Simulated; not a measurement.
# Na2Ta2Ge2O10, a composed functional: a self-consistent calculation at fixed positions

Program: an electronic-structure code (development build), plane waves with its own PAW datasets. The cell is a known structure type with other elements put in, at an estimated volume, with no exact symmetry. It was generated, and needn't be a real material.

## Input

Lengths are in Å, energies in eV and positions fractional. Keys for the starting density, mixing and convergence are left out.

```yaml
crystal:
  lattice:
    - [3.5073419, 4.69374493, -0.00530474]
    - [3.53342855, -4.71376054, 0.08546184]
    - [3.12456712, 0.05928355, -6.92906689]
  atoms:
    - { symbol: Na, position: [0.316134, 0.665355, 0.251352] }
    - { symbol: Na, position: [0.678223, 0.32652, 0.74562] }
    - { symbol: Ta, position: [0.995359, 0.006128, 0.004767] }
    - { symbol: Ta, position: [0.014996, 0.996298, 0.500587] }
    - { symbol: Ge, position: [0.318855, 0.679982, 0.749809] }
    - { symbol: Ge, position: [0.685839, 0.327795, 0.240775] }
    - { symbol: O, position: [0.065627, 0.93574, 0.243772] }
    - { symbol: O, position: [0.936435, 0.063984, 0.748607] }
    - { symbol: O, position: [0.638438, 0.762312, 0.589412] }
    - { symbol: O, position: [0.238424, 0.365459, 0.919687] }
    - { symbol: O, position: [0.369766, 0.253013, 0.409937] }
    - { symbol: O, position: [0.7534, 0.63499, 0.090756] }
    - { symbol: O, position: [0.299511, 0.888934, 0.894764] }
    - { symbol: O, position: [0.101349, 0.696211, 0.61875] }
    - { symbol: O, position: [0.693969, 0.113492, 0.11213] }
    - { symbol: O, position: [0.899226, 0.304281, 0.384883] }
kpoints:
  mp_grid: { grid: [4, 4, 3], shift: [0.5, 0.5, 0.0] }
magnetization:
  spin_polarized: false
scf:
  occupations: { method: fermi_dirac, width: 0.0265 }
  lower_state_search: "off"
hamiltonian:
  pseudopotentials: { kind: paw }
  xc:
    exchange: { pbe: { weight: 1.0, kappa: 0.957, mu: 0.1969 } }
    correlation: lda
basis:
  ecutwfc: 420
```

## Result

- Free energy: -37363.7995 eV per cell, -2335.2375 eV per atom (its zero depends on the PAW datasets)
- Energy extrapolated to zero smearing: -37363.7995 eV per cell
- Valence electrons: 132
- k-points at the start of the run: 24
- Spin: not polarised

Electrons near each atom are the smooth valence density's integral over a sphere (radii in Å: Na 1.40, Ta 1.40, Ge 1.40, O 0.95). The spheres may overlap, only waves up to 11 Å⁻¹ are summed, and the values aren't ionic charges.

| Atom | Electrons |
|---|---|
| Na 1 | 8.22 |
| Na 2 | 8.20 |
| Ta 3 | 11.37 |
| Ta 4 | 11.33 |
| Ge 5 | 14.11 |
| Ge 6 | 14.31 |
| O 7 | 5.79 |
| O 8 | 5.77 |
| O 9 | 5.73 |
| O 10 | 5.72 |
| O 11 | 5.74 |
| O 12 | 5.76 |
| O 13 | 5.71 |
| O 14 | 5.75 |
| O 15 | 5.77 |
| O 16 | 5.68 |

Long-wave Fourier components of the smooth valence density, as its integral over the cell times exp(-iG·r), in electrons:

| h k l | d, Å | Re | Im |
|---|---|---|---|
| 0 0 1 | 6.963 | 1.13 | -0.72 |
| 0 1 0 | 5.353 | 9.39 | -0.16 |
| 1 0 0 | 5.288 | 12.0 | -0.52 |
| 1 0 1 | 5.133 | 12.4 | 0.64 |
| 0 1 1 | 5.111 | -13.4 | 0.11 |
| 1 -1 0 | 4.703 | -0.43 | -0.42 |
| 1 -1 1 | 3.933 | -13.0 | 0.11 |
| 1 -1 -1 | 3.863 | 11.7 | 1.35 |
| 0 1 -1 | 3.707 | 16.7 | -1.72 |
| 1 0 -1 | 3.656 | -15.6 | 0.95 |
| 1 1 1 | 3.512 | 0.68 | -0.25 |
| 1 0 2 | 3.505 | 37.3 | -1.21 |
| 0 0 2 | 3.482 | -17.6 | -2.82 |
| 0 1 2 | 3.473 | 36.6 | -1.08 |

This state isn't known to be the ground state.
